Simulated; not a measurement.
# I4Pd2Hg, LC-ωPBE: a self-consistent calculation at fixed positions

Program: an electronic-structure code (development build), plane waves with its own PAW datasets. The cell is a crystal's, with a point defect. It was generated, and needn't be a real material.

## Input

Lengths are in Å, energies in eV and positions fractional. Keys for the starting density, mixing and convergence are left out.

```yaml
crystal:
  lattice:
    - [-0.049386, 6.103026, -0.025529]
    - [6.110211, -0.049386, -0.003426]
    - [3.033855, 3.052472, -6.259881]
  atoms:
    - { symbol: I, position: [0.39063, 0.422312, 0.70346] }
    - { symbol: I, position: [0.593189, 0.084989, 0.261691] }
    - { symbol: Pd, position: [0.863525, 0.891164, 0.712312] }
    - { symbol: I, position: [0.145418, 0.588387, 0.26306] }
    - { symbol: Pd, position: [0.74892, 0.223812, 0.502024] }
    - { symbol: I, position: [0.239291, 0.735394, 0.501868] }
    - { symbol: Hg, position: [0.994477, 0.046864, 0.004791] }
kpoints:
  mp_grid: { grid: [2, 2, 2], shift: [0, 0, 0] }
magnetization:
  spin_polarized: false
scf:
  occupations: { method: fermi_dirac }
hamiltonian:
  pseudopotentials: { kind: paw }
  xc: lc_wpbe
basis:
  ecutwfc: 420
```

## Result

The hybrid ran on the mesh above. Its free energy and density were then corrected to a 4×4×3 mesh, by adding the change that a PBE run showed between the two meshes.

- Free energy: -57775.8980 eV per cell, -8253.6997 eV per atom (its zero depends on the PAW datasets)
- Valence electrons: 124
- k-points at the start of the run: 8
- Spin: not polarised

Electrons near each atom are the smooth valence density's integral over a sphere (radii in Å: I 1.40, Pd 1.40, Hg 1.40). The spheres may overlap, only waves up to 11 Å⁻¹ are summed, and the values aren't ionic charges.

| Atom | Electrons |
|---|---|
| I 1 | 15.31 |
| I 2 | 15.35 |
| Pd 3 | 17.29 |
| I 4 | 15.26 |
| Pd 5 | 17.42 |
| I 6 | 15.56 |
| Hg 7 | 18.55 |

Long-wave Fourier components of the smooth valence density, as its integral over the cell times exp(-iG·r), in electrons:

| h k l | d, Å | Re | Im |
|---|---|---|---|
| 0 0 1 | 6.245 | -23.6 | 0.22 |
| 1 0 1 | 5.501 | 10.7 | 1.30 |
| 0 1 1 | 5.491 | 12.6 | -4.68 |
| 0 1 0 | 5.486 | 17.2 | -2.81 |
| 1 0 0 | 5.465 | 14.2 | 1.77 |
| 1 -1 0 | 4.353 | -10.5 | 17.9 |
| 1 1 1 | 4.283 | -13.9 | -5.21 |
| 1 -1 1 | 3.580 | 33.7 | 45.8 |
| 1 -1 -1 | 3.563 | 32.7 | -44.3 |
| 1 1 2 | 3.543 | 48.1 | -46.4 |
| 1 1 0 | 3.521 | 36.3 | 45.7 |
| 1 0 2 | 3.453 | 17.7 | 1.93 |
| 0 1 2 | 3.442 | 13.8 | -8.93 |
| 0 1 -1 | 3.439 | 15.3 | -2.66 |

This state isn't known to be the ground state.
